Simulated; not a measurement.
# Al2HgS4, PBE: a self-consistent calculation at fixed positions

Program: an electronic-structure code (development build), plane waves with its own PAW datasets. The cell is a known structure type with other elements put in, then strained and with its atoms displaced. It was generated, and needn't be a real material.

## Input

Lengths are in Å, energies in eV and positions fractional. Keys for the starting density, mixing and convergence are left out.

```yaml
crystal:
  lattice:
    - [0.00574, 5.585833, -0.042046]
    - [5.540883, 0.00574, -0.01691]
    - [2.78922, 2.835343, -5.263695]
  atoms:
    - { symbol: Al, position: [0.753156, 0.250146, 0.471692] }
    - { symbol: Hg, position: [0.998528, 0.997147, 0.006376] }
    - { symbol: S, position: [0.388769, 0.388264, 0.752662] }
    - { symbol: S, position: [0.594155, 0.102928, 0.29972] }
    - { symbol: S, position: [0.856958, 0.872105, 0.73023] }
    - { symbol: S, position: [0.113296, 0.595419, 0.278725] }
    - { symbol: Al, position: [0.501745, 0.479726, 0.999574] }
kpoints:
  mp_grid: { grid: [4, 4, 4], shift: [0.5, 0.5, 0.0] }
magnetization:
  spin_polarized: false
scf:
  occupations: { method: fermi_dirac }
  lower_state_search: "off"
hamiltonian:
  pseudopotentials: { kind: paw }
  xc: pbe
basis:
  ecutwfc: 420
```

## Result

- Free energy: -18501.9039 eV per cell, -2643.1291 eV per atom (its zero depends on the PAW datasets)
- Energy extrapolated to zero smearing: -18501.9039 eV per cell
- Valence electrons: 50
- k-points at the start of the run: 32
- Spin: not polarised

Electrons near each atom are the smooth valence density's integral over a sphere (radii in Å: Al 1.40, Hg 1.40, S 1.32). The spheres may overlap, only waves up to 11 Å⁻¹ are summed, and the values aren't ionic charges.

| Atom | Electrons |
|---|---|
| Al 1 | 2.50 |
| Hg 2 | 18.65 |
| S 3 | 5.43 |
| S 4 | 5.47 |
| S 5 | 5.37 |
| S 6 | 5.40 |
| Al 7 | 2.19 |

Long-wave Fourier components of the smooth valence density, as its integral over the cell times exp(-iG·r), in electrons:

| h k l | d, Å | Re | Im |
|---|---|---|---|
| 0 0 1 | 5.234 | 14.0 | -0.63 |
| 1 0 1 | 4.959 | 14.2 | -3.18 |
| 0 1 1 | 4.909 | 13.4 | 0.73 |
| 1 0 0 | 4.897 | 14.0 | 1.81 |
| 0 1 0 | 4.885 | 14.5 | -1.15 |
| 1 1 1 | 3.938 | 15.0 | -0.12 |
| 1 -1 0 | 3.930 | 14.8 | 0.34 |
| 1 1 2 | 3.169 | 13.4 | -11.7 |
| 1 -1 1 | 3.152 | 15.1 | 10.6 |
| 1 -1 -1 | 3.133 | 15.2 | -11.0 |
| 1 1 0 | 3.124 | 12.4 | 11.5 |
| 1 0 2 | 2.979 | 12.5 | -1.60 |
| 0 1 2 | 2.961 | 13.6 | -1.39 |
| 0 1 -1 | 2.945 | 11.8 | 0.99 |

This state isn't known to be the ground state.
